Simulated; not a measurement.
# Ba2S6Nb2, a composed functional: a self-consistent calculation at fixed positions

Program: an electronic-structure code (development build), plane waves with its own PAW datasets. The cell is a known structure type with other elements put in, then strained and with its atoms displaced. It was generated, and needn't be a real material.

## Input

Lengths are in Å, energies in eV and positions fractional. Keys for the starting density, mixing and convergence are left out.

```yaml
crystal:
  lattice:
    - [6.813912, 0.06679, 0.041437]
    - [-3.349114, 5.896644, 0.01708]
    - [0.034767, 0.03662, 5.633535]
  atoms:
    - { symbol: Ba, position: [0.30571, 0.669137, 0.747996] }
    - { symbol: Ba, position: [0.648356, 0.312655, 0.250822] }
    - { symbol: S, position: [0.152538, 0.33738, 0.242739] }
    - { symbol: S, position: [0.848985, 0.186145, 0.757292] }
    - { symbol: S, position: [0.664744, 0.838859, 0.25637] }
    - { symbol: S, position: [0.856943, 0.675017, 0.752458] }
    - { symbol: S, position: [0.146148, 0.835021, 0.239395] }
    - { symbol: S, position: [0.336823, 0.177257, 0.752077] }
    - { symbol: Nb, position: [0.027741, 0.018112, 0.997786] }
    - { symbol: Nb, position: [0.035708, 0.019275, 0.493208] }
kpoints:
  mp_grid: { grid: [3, 3, 3], shift: [0.0, 0.5, 0.0] }
magnetization:
  spin_polarized: false
scf:
  occupations: { method: gaussian, width: 0.0103 }
  lower_state_search: "off"
hamiltonian:
  pseudopotentials: { kind: paw }
  xc: { exchange: rpbe, correlation: pbe }
basis:
  ecutwfc: 420
```

## Result

- Free energy: -26482.9441 eV per cell, -2648.2944 eV per atom (its zero depends on the PAW datasets)
- Energy extrapolated to zero smearing: -26482.9441 eV per cell
- Valence electrons: 82
- k-points at the start of the run: 14
- Spin: not polarised

Electrons near each atom are the smooth valence density's integral over a sphere (radii in Å: Ba 1.40, S 1.32, Nb 1.40). The spheres may overlap, only waves up to 11 Å⁻¹ are summed, and the values aren't ionic charges.

| Atom | Electrons |
|---|---|
| Ba 1 | 7.33 |
| Ba 2 | 7.32 |
| S 3 | 5.56 |
| S 4 | 5.45 |
| S 5 | 5.38 |
| S 6 | 5.45 |
| S 7 | 5.72 |
| S 8 | 5.64 |
| Nb 9 | 11.84 |
| Nb 10 | 11.74 |

Long-wave Fourier components of the smooth valence density, as its integral over the cell times exp(-iG·r), in electrons:

| h k l | d, Å | Re | Im |
|---|---|---|---|
| 1 0 0 | 5.957 | 21.0 | -5.14 |
| 0 1 0 | 5.929 | 19.5 | -3.16 |
| 1 -1 0 | 5.858 | 17.4 | -2.45 |
| 0 0 1 | 5.633 | 0.59 | -0.26 |
| 1 0 1 | 4.128 | 3.93 | 1.43 |
| 0 1 1 | 4.110 | -2.43 | -1.61 |
| 1 -1 1 | 4.069 | -1.51 | -1.09 |
| 1 0 -1 | 4.059 | -2.62 | -1.15 |
| 0 1 -1 | 4.058 | 2.55 | 1.20 |
| 1 -1 -1 | 4.052 | 1.41 | 1.45 |
| 1 1 0 | 3.448 | 16.5 | -2.70 |
| 2 -1 0 | 3.406 | 16.3 | -3.47 |
| 1 -2 0 | 3.390 | 17.1 | 0.12 |
| 2 0 0 | 2.979 | 3.31 | -6.44 |

This state isn't known to be the ground state.
